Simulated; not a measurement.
# SnF2N2H4, PBE: a self-consistent calculation at fixed positions

Program: an electronic-structure code (development build), plane waves with its own PAW datasets. The cell matches entry 1519014 of the Crystallography Open Database, at 1.027 times its volume per atom.

## Input

Lengths are in Å, energies in eV and positions fractional. Keys for the starting density, mixing and convergence are left out.

```yaml
crystal:
  lattice:
    - [0.0, 3.288848, 0.0]
    - [5.41257, -1.644424, 0.0]
    - [1.382018, 0.0, -4.912428]
  atoms:
    - { symbol: Sn, position: [0.0, 0.0, 0.0] }
    - { symbol: F, position: [0.8812, 0.7624, 0.7537] }
    - { symbol: F, position: [0.1188, 0.2376, 0.2463] }
    - { symbol: "N", position: [0.6067, 0.2134, 0.7706] }
    - { symbol: "N", position: [0.3933, 0.7866, 0.2294] }
    - { symbol: H, position: [0.61, 0.22, 0.566] }
    - { symbol: H, position: [0.39, 0.78, 0.434] }
    - { symbol: H, position: [0.701, 0.402, 0.7762] }
    - { symbol: H, position: [0.299, 0.598, 0.2238] }
kpoints:
  mp_grid: { grid: [6, 4, 4], shift: [0.5, 0.5, 0.5] }
magnetization:
  spin_polarized: false
scf:
  occupations: { method: fermi_dirac }
  lower_state_search: "off"
hamiltonian:
  pseudopotentials: { kind: paw }
  xc: pbe
basis:
  ecutwfc: 420
```

## Result

- Free energy: -8475.5774 eV per cell, -941.7308 eV per atom (its zero depends on the PAW datasets)
- Energy extrapolated to zero smearing: -8475.5774 eV per cell
- Valence electrons: 42
- k-points at the start of the run: 48
- Spin: not polarised

Electrons near each atom are the smooth valence density's integral over a sphere (radii in Å: Sn 1.40, F 0.96, N 1.02, H 0.66). The spheres may overlap, only waves up to 11 Å⁻¹ are summed, and the values aren't ionic charges.

| Atom | Electrons |
|---|---|
| Sn 1 | 12.60 |
| F 2 | 6.71 |
| F 3 | 6.71 |
| N 4 | 5.33 |
| N 5 | 5.33 |
| H 6 | 0.91 |
| H 7 | 0.91 |
| H 8 | 0.93 |
| H 9 | 0.93 |

Long-wave Fourier components of the smooth valence density, as its integral over the cell times exp(-iG·r), in electrons:

| h k l | d, Å | Re | Im |
|---|---|---|---|
| 0 1 0 | 5.210 | 13.2 | 0.00 |
| 0 0 1 | 4.912 | 11.2 | 0.00 |
| 0 1 1 | 4.184 | 6.91 | 0.00 |
| 0 1 -1 | 3.171 | 11.4 | 0.00 |
| 1 0 0 | 3.136 | 9.76 | 0.00 |
| 1 -1 0 | 3.136 | 9.76 | 0.00 |
| 1 0 1 | 2.747 | -4.66 | 0.00 |
| 1 -1 -1 | 2.747 | -4.66 | 0.00 |
| 0 2 1 | 2.613 | 7.57 | 0.00 |
| 0 2 0 | 2.605 | -8.98 | 0.00 |
| 1 0 -1 | 2.551 | 18.7 | 0.00 |
| 1 -1 1 | 2.551 | 18.7 | 0.00 |
| 0 1 2 | 2.498 | 6.18 | 0.00 |
| 0 0 2 | 2.456 | -8.77 | 0.00 |

This state isn't known to be the ground state.
